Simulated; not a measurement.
# Pt4Dy2Si4Ga2K2O2, PBE: a self-consistent calculation at fixed positions

Program: an electronic-structure code (development build), plane waves with its own PAW datasets. The cell is a stack of two films. It was generated, and needn't be a real material.

## Input

Lengths are in Å, energies in eV and positions fractional. Keys for the starting density, mixing and convergence are left out.

```yaml
crystal:
  lattice:
    - [5.880744, -0.002201, -0.003405]
    - [-1.188611, -3.514078, 0.003181]
    - [-0.007701, -0.009467, 13.315837]
  atoms:
    - { symbol: Pt, position: [0.827177, 0.32704, 0.077574] }
    - { symbol: Pt, position: [0.101262, 0.457267, 0.364145] }
    - { symbol: Pt, position: [0.982013, 0.885543, 0.217917] }
    - { symbol: Pt, position: [0.254706, 0.022685, 0.495728] }
    - { symbol: Dy, position: [0.392236, 0.58713, 0.148963] }
    - { symbol: Dy, position: [0.736902, 0.847031, 0.448226] }
    - { symbol: Si, position: [0.775888, 0.357254, 0.261927] }
    - { symbol: Si, position: [0.037698, 0.424377, 0.545778] }
    - { symbol: Si, position: [0.99439, 0.916725, 0.046942] }
    - { symbol: Si, position: [0.299726, 0.055815, 0.322313] }
    - { symbol: Ga, position: [0.195281, 0.161682, 0.918507] }
    - { symbol: Ga, position: [0.570292, 0.379532, 0.652089] }
    - { symbol: K, position: [0.661995, 0.899888, 0.846598] }
    - { symbol: K, position: [0.075274, 0.604198, 0.720656] }
    - { symbol: O, position: [0.944713, 0.556458, 0.878927] }
    - { symbol: O, position: [0.801121, 0.010406, 0.682895] }
kpoints:
  mp_grid: { grid: [3, 5, 2], shift: [0.5, 0.5, 0.0] }
magnetization:
  spin_polarized: false
scf:
  occupations: { method: fermi_dirac }
  lower_state_search: "off"
hamiltonian:
  pseudopotentials: { kind: paw }
  xc: pbe
basis:
  ecutwfc: 420
```

## Result

- Free energy: -85614.5554 eV per cell, -5350.9097 eV per atom (its zero depends on the PAW datasets)
- Energy extrapolated to zero smearing: -85613.7493 eV per cell
- Valence electrons: 184
- k-points at the start of the run: 16
- Spin: not polarised

Electrons near each atom are the smooth valence density's integral over a sphere (radii in Å: Pt 1.40, Dy 1.40, Si 1.40, Ga 1.40, K 1.40, O 0.95). The spheres may overlap, only waves up to 11 Å⁻¹ are summed, and the values aren't ionic charges.

| Atom | Electrons |
|---|---|
| Pt 1 | 17.55 |
| Pt 2 | 17.75 |
| Pt 3 | 17.82 |
| Pt 4 | 17.40 |
| Dy 5 | 17.93 |
| Dy 6 | 18.05 |
| Si 7 | 4.58 |
| Si 8 | 3.93 |
| Si 9 | 4.94 |
| Si 10 | 4.54 |
| Ga 11 | 12.07 |
| Ga 12 | 11.79 |
| K 13 | 8.06 |
| K 14 | 8.20 |
| O 15 | 5.52 |
| O 16 | 5.54 |

Long-wave Fourier components of the smooth valence density, as its integral over the cell times exp(-iG·r), in electrons:

| h k l | d, Å | Re | Im |
|---|---|---|---|
| 0 0 1 | 13.316 | -9.88 | -26.2 |
| 0 0 2 | 6.658 | 5.99 | -4.63 |
| 1 0 0 | 5.571 | 28.0 | 0.97 |
| 1 0 -1 | 5.141 | 12.9 | 17.8 |
| 1 0 1 | 5.138 | -3.87 | -9.93 |
| 0 0 3 | 4.439 | -20.6 | -14.8 |
| 1 0 -2 | 4.274 | -15.2 | -21.0 |
| 1 0 2 | 4.271 | 5.71 | 16.3 |
| 1 -1 0 | 3.525 | 11.4 | 5.41 |
| 0 1 0 | 3.514 | -1.10 | 2.34 |
| 1 0 -3 | 3.473 | -8.82 | 4.89 |
| 1 0 3 | 3.470 | 25.8 | 9.24 |
| 1 -1 -1 | 3.409 | -19.1 | 9.53 |
| 1 -1 1 | 3.406 | 7.71 | 1.45 |

This state isn't known to be the ground state.
